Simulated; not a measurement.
# CaTiO3, PBE0: a self-consistent calculation at fixed positions

Program: an electronic-structure code (development build), plane waves with its own PAW datasets. The cell is strained, with displaced atoms. It was generated, and needn't be a real material.

## Input

Lengths are in Å, energies in eV and positions fractional. Keys for the starting density, mixing and convergence are left out.

```yaml
crystal:
  lattice:
    - [3.779057, -0.00956, 0.047543]
    - [-0.00956, 3.914881, 0.057855]
    - [0.047543, 0.057855, 4.001535]
  atoms:
    - { symbol: Ca, position: [0.983317, 0.976236, 0.011055], spin: 0.0 }
    - { symbol: Ti, position: [0.511765, 0.505561, 0.490062], spin: 1.0 }
    - { symbol: O, position: [0.989893, 0.498807, 0.495882], spin: 0.0 }
    - { symbol: O, position: [0.481437, 0.005349, 0.492789], spin: 0.0 }
    - { symbol: O, position: [0.506394, 0.49827, 0.992772], spin: 0.0 }
kpoints:
  mp_grid: { grid: [3, 3, 3], shift: [0, 0, 0] }
magnetization:
  spin_polarized: true
scf:
  occupations: { method: gaussian, width: 0.0222 }
hamiltonian:
  pseudopotentials: { kind: paw }
  xc: pbe0
basis:
  ecutwfc: 420
```

## Result

The hybrid ran on the mesh above. Its free energy and density were then corrected to a 5×5×5 mesh, by adding the change that a PBE run showed between the two meshes.

- Free energy: -6027.3161 eV per cell, -1205.4632 eV per atom (its zero depends on the PAW datasets)
- Valence electrons: 40
- k-points at the start of the run: 14
- Spin: collinear, with every site's spin moment under 0.01 μB

Electrons near each atom are the smooth valence density's integral over a sphere (radii in Å: Ca 1.40, Ti 1.40, O 0.95). The spheres may overlap, only waves up to 11 Å⁻¹ are summed, and the values aren't ionic charges.

| Atom | Electrons |
|---|---|
| Ca 1 | 8.30 |
| Ti 2 | 12.08 |
| O 3 | 5.82 |
| O 4 | 5.76 |
| O 5 | 5.74 |

Long-wave Fourier components of the smooth valence density, as its integral over the cell times exp(-iG·r), in electrons:

| h k l | d, Å | Re | Im |
|---|---|---|---|
| 0 0 1 | 3.999 | -6.95 | -1.16 |
| 0 1 0 | 3.914 | -6.98 | 1.04 |
| 1 0 0 | 3.778 | -6.82 | 1.26 |
| 0 1 1 | 2.839 | 7.66 | 0.46 |
| 1 0 1 | 2.781 | 7.50 | 0.38 |
| 0 1 -1 | 2.757 | 7.34 | 0.90 |
| 1 -1 0 | 2.726 | 7.44 | -1.60 |
| 1 0 -1 | 2.713 | 7.24 | 0.49 |
| 1 1 0 | 2.711 | 7.18 | -0.22 |
| 1 1 1 | 2.284 | 9.47 | 1.93 |
| 1 -1 -1 | 2.255 | 9.41 | 0.81 |
| 1 -1 1 | 2.249 | 9.29 | 0.37 |
| 1 1 -1 | 2.205 | 9.00 | 2.25 |
| 0 0 2 | 2.000 | 17.4 | 0.81 |

This state isn't known to be the ground state. A hybrid can settle in a wrong state on a partly filled d or f shell, so these values are doubtful.
